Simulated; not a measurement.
# SbCl5, r2SCAN: a self-consistent calculation at fixed positions

Program: an electronic-structure code (development build), plane waves with its own PAW datasets. The system is an isolated atom, molecule or cluster in a periodic box.

## Input

Lengths are in Å, energies in eV and positions fractional. Keys for the starting density, mixing and convergence are left out.

```yaml
crystal:
  lattice:
    - [16.141495, 0.0, 0.0]
    - [0.0, 15.362516, 0.0]
    - [0.0, 0.0, 15.409217]
  atoms:
    - { symbol: Sb, position: [0.499495073, 0.478447557, 0.482141962] }
    - { symbol: Cl, position: [0.502602336, 0.432199233, 0.626380215] }
    - { symbol: Cl, position: [0.488048743, 0.625244436, 0.449809287] }
    - { symbol: Cl, position: [0.50782477, 0.374755564, 0.373619785] }
    - { symbol: Cl, position: [0.356670073, 0.46335458, 0.482929257] }
    - { symbol: Cl, position: [0.643329927, 0.489371845, 0.484347942] }
kpoints:
  mp_grid: { grid: [1, 1, 1], shift: [0.0, 0.0, 0.0] }
magnetization:
  spin_polarized: false
scf:
  occupations: { method: fermi_dirac }
  lower_state_search: "off"
hamiltonian:
  pseudopotentials: { kind: paw }
  xc: r2scan
basis:
  ecutwfc: 500
```

## Result

- Free energy: -11921.3978 eV per cell, -1986.8996 eV per atom (its zero depends on the PAW datasets)
- Energy extrapolated to zero smearing: -11921.3978 eV per cell
- Valence electrons: 50
- k-points at the start of the run: 1
- Spin: not polarised

Electrons near each atom are the smooth valence density's integral over a sphere (radii in Å: Sb 1.40, Cl 1.28). The spheres may overlap, only waves up to 11 Å⁻¹ are summed, and the values aren't ionic charges.

| Atom | Electrons |
|---|---|
| Sb 1 | 13.25 |
| Cl 2 | 6.20 |
| Cl 3 | 6.21 |
| Cl 4 | 6.21 |
| Cl 5 | 6.23 |
| Cl 6 | 6.23 |

Long-wave Fourier components of the smooth valence density, as its integral over the cell times exp(-iG·r), in electrons:

| h k l | d, Å | Re | Im |
|---|---|---|---|
| 1 0 0 | 16.142 | -43.5 | -0.11 |
| 0 0 1 | 15.409 | -44.1 | -5.13 |
| 0 1 0 | 15.363 | -43.7 | -6.80 |
| 1 0 1 | 11.146 | 37.8 | 4.67 |
| 1 0 -1 | 11.146 | 37.9 | -4.26 |
| 1 1 0 | 11.128 | 37.4 | 5.83 |
| 1 -1 0 | 11.128 | 37.8 | -5.95 |
| 0 1 1 | 10.879 | 38.5 | 8.00 |
| 0 1 -1 | 10.879 | 39.3 | 1.22 |
| 1 1 1 | 9.022 | -32.5 | -6.74 |
| 1 1 -1 | 9.022 | -33.1 | -0.85 |
| 1 -1 1 | 9.022 | -33.6 | 1.11 |
| 1 -1 -1 | 9.022 | -33.2 | 6.43 |
| 2 0 0 | 8.071 | 29.4 | 0.20 |

This state isn't known to be the ground state.
